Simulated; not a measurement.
# F12V2Hf2, PBE +U: a self-consistent calculation at fixed positions

Program: an electronic-structure code (development build), plane waves with its own PAW datasets. The cell matches entry 1532184 of the Crystallography Open Database, at 1.028 times its volume per atom.

## Input

Lengths are in Å, energies in eV and positions fractional. Keys for the starting density, mixing and convergence are left out.

```yaml
crystal:
  lattice:
    - [0.0, 4.05826138, 4.05826138]
    - [4.05826138, 0.0, 4.05826138]
    - [8.11652276, 8.11652276, 0.0]
  atoms:
    - { symbol: F, position: [0.24491, 0.24491, 0.377545] }
    - { symbol: F, position: [0.24491, 0.24491, 0.877545] }
    - { symbol: F, position: [0.75509, 0.75509, 0.122455] }
    - { symbol: F, position: [0.75509, 0.75509, 0.622455] }
    - { symbol: F, position: [0.75509, 0.24491, 0.122455] }
    - { symbol: F, position: [0.75509, 0.24491, 0.622455] }
    - { symbol: F, position: [0.24491, 0.75509, 0.377545] }
    - { symbol: F, position: [0.24491, 0.75509, 0.877545] }
    - { symbol: F, position: [0.24491, 0.75509, 0.122455] }
    - { symbol: F, position: [0.24491, 0.75509, 0.622455] }
    - { symbol: F, position: [0.75509, 0.24491, 0.377545] }
    - { symbol: F, position: [0.75509, 0.24491, 0.877545] }
    - { symbol: V, position: [0.5, 0.5, 0.25] }
    - { symbol: V, position: [0.5, 0.5, 0.75] }
    - { symbol: Hf, position: [0.0, 0.0, 0.0] }
    - { symbol: Hf, position: [0.0, 0.0, 0.5] }
kpoints:
  mp_grid: { grid: [4, 4, 2], shift: [0.0, 0.0, 0.5] }
magnetization:
  spin_polarized: true
scf:
  occupations: { method: fermi_dirac }
hamiltonian:
  pseudopotentials: { kind: paw }
  xc: pbe
  hubbard:
    projectors: all-electron-ortho-atomic
    sites: [{ species: V, l: d, u_eff: 4.81 }]
basis:
  ecutwfc: 420
```

## Result

- Free energy: -46985.0904 eV per cell, -2936.5681 eV per atom (its zero depends on the PAW datasets)
- Energy extrapolated to zero smearing: -46985.0904 eV per cell
- Valence electrons: 162
- k-points at the start of the run: 16 (the crystal's symmetry wasn't imposed)
- Spin: collinear
- Total spin moment of the cell: about 0.0 μB

Electrons near each atom are the smooth valence density's integral over a sphere (radii in Å: F 0.96, V 1.40, Hf 1.40). The spheres may overlap, only waves up to 11 Å⁻¹ are summed, and the values aren't ionic charges. The spin moments are the program's own, from other spheres that don't overlap.

| Atom | Electrons | Spin moment, μB |
|---|---|---|
| F 1 | 6.78 | 0.00 |
| F 2 | 6.78 | 0.00 |
| F 3 | 6.78 | 0.00 |
| F 4 | 6.78 | 0.00 |
| F 5 | 6.78 | 0.00 |
| F 6 | 6.78 | 0.00 |
| F 7 | 6.78 | 0.00 |
| F 8 | 6.78 | 0.00 |
| F 9 | 6.78 | 0.00 |
| F 10 | 6.78 | 0.00 |
| F 11 | 6.78 | 0.00 |
| F 12 | 6.78 | 0.00 |
| V 13 | 12.18 | -2.26 |
| V 14 | 12.18 | 2.26 |
| Hf 15 | 24.59 | 0.00 |
| Hf 16 | 24.59 | 0.00 |

Long-wave Fourier components of the smooth valence density, as its integral over the cell times exp(-iG·r), in electrons:

| h k l | d, Å | Re | Im |
|---|---|---|---|
| 0 0 2 | 4.686 | 24.1 | 0.00 |
| 0 1 0 | 4.686 | 24.1 | 0.00 |
| 1 0 0 | 4.686 | 24.1 | 0.00 |
| 1 1 2 | 4.686 | 24.1 | 0.00 |
| 0 1 2 | 4.058 | 84.5 | 0.00 |
| 1 0 2 | 4.058 | 84.5 | 0.00 |
| 1 1 0 | 4.058 | 84.5 | 0.00 |
| 0 1 -2 | 2.870 | 28.4 | 0.00 |
| 1 0 -2 | 2.870 | 28.4 | 0.00 |
| 1 1 4 | 2.870 | 28.4 | 0.00 |
| 1 2 2 | 2.870 | 28.4 | 0.00 |
| 1 -1 0 | 2.870 | 28.4 | 0.00 |
| 2 1 2 | 2.870 | 28.4 | 0.00 |
| 0 1 4 | 2.447 | 14.9 | 0.00 |

This state isn't known to be the ground state.
